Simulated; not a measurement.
# Ba2Ti2O6, r2SCAN: a self-consistent calculation at fixed positions

Program: an electronic-structure code (development build), plane waves with its own PAW datasets. The cell matches entry 9016084 of the Crystallography Open Database, at 1.011 times its volume per atom.

## Input

Lengths are in Å, energies in eV and positions fractional. Keys for the starting density, mixing and convergence are left out.

```yaml
crystal:
  lattice:
    - [-3.99891807, 0.0, 0.0]
    - [0.0, -2.84760185, 2.85638439]
    - [0.0, 5.6952037, 5.71276878]
  atoms:
    - { symbol: Ba, position: [0.0, 0.0, 0.0] }
    - { symbol: Ba, position: [0.0, 0.0, 0.5] }
    - { symbol: Ti, position: [0.5, 0.5079, 0.25395] }
    - { symbol: Ti, position: [0.5, 0.5079, 0.75395] }
    - { symbol: O, position: [0.0, 0.4921, 0.24605] }
    - { symbol: O, position: [0.0, 0.4921, 0.74605] }
    - { symbol: O, position: [0.5, 0.99371, 0.251255] }
    - { symbol: O, position: [0.5, 0.99371, 0.751255] }
    - { symbol: O, position: [0.5, 0.50251, 0.496855] }
    - { symbol: O, position: [0.5, 0.50251, 0.996855] }
kpoints:
  mp_grid: { grid: [5, 5, 3], shift: [0.5, 0.5, 0.0] }
magnetization:
  spin_polarized: false
scf:
  occupations: { method: fermi_dirac, width: 0.0895 }
hamiltonian:
  pseudopotentials: { kind: paw }
  xc: r2scan
basis:
  ecutwfc: 500
```

## Result

- Free energy: -20367.5718 eV per cell, -2036.7572 eV per atom (its zero depends on the PAW datasets)
- Energy extrapolated to zero smearing: -20367.5718 eV per cell
- Valence electrons: 80
- k-points at the start of the run: 24
- Spin: not polarised

Electrons near each atom are the smooth valence density's integral over a sphere (radii in Å: Ba 1.40, Ti 1.40, O 0.95). The spheres may overlap, only waves up to 11 Å⁻¹ are summed, and the values aren't ionic charges.

| Atom | Electrons |
|---|---|
| Ba 1 | 7.43 |
| Ba 2 | 7.43 |
| Ti 3 | 11.58 |
| Ti 4 | 11.58 |
| O 5 | 5.73 |
| O 6 | 5.73 |
| O 7 | 5.73 |
| O 8 | 5.73 |
| O 9 | 5.73 |
| O 10 | 5.73 |

Long-wave Fourier components of the smooth valence density, as its integral over the cell times exp(-iG·r), in electrons:

| h k l | d, Å | Re | Im |
|---|---|---|---|
| 0 0 2 | 4.033 | -17.0 | 0.94 |
| 0 1 0 | 4.033 | -17.0 | 0.94 |
| 1 0 0 | 3.999 | -17.0 | 0.00 |
| 0 1 2 | 2.856 | 11.0 | -0.95 |
| 0 1 -2 | 2.848 | 11.1 | 0.00 |
| 1 0 2 | 2.840 | 11.0 | -1.62 |
| 1 0 -2 | 2.840 | 11.0 | 1.62 |
| 1 1 0 | 2.840 | 11.0 | -1.62 |
| 1 -1 0 | 2.840 | 11.0 | 1.62 |
| 1 1 2 | 2.324 | 14.4 | 2.24 |
| 1 -1 -2 | 2.324 | 14.4 | -2.24 |
| 1 1 -2 | 2.320 | 14.3 | 0.00 |
| 1 -1 2 | 2.320 | 14.3 | 0.00 |
| 0 0 4 | 2.017 | 30.0 | -0.02 |

This state isn't known to be the ground state.
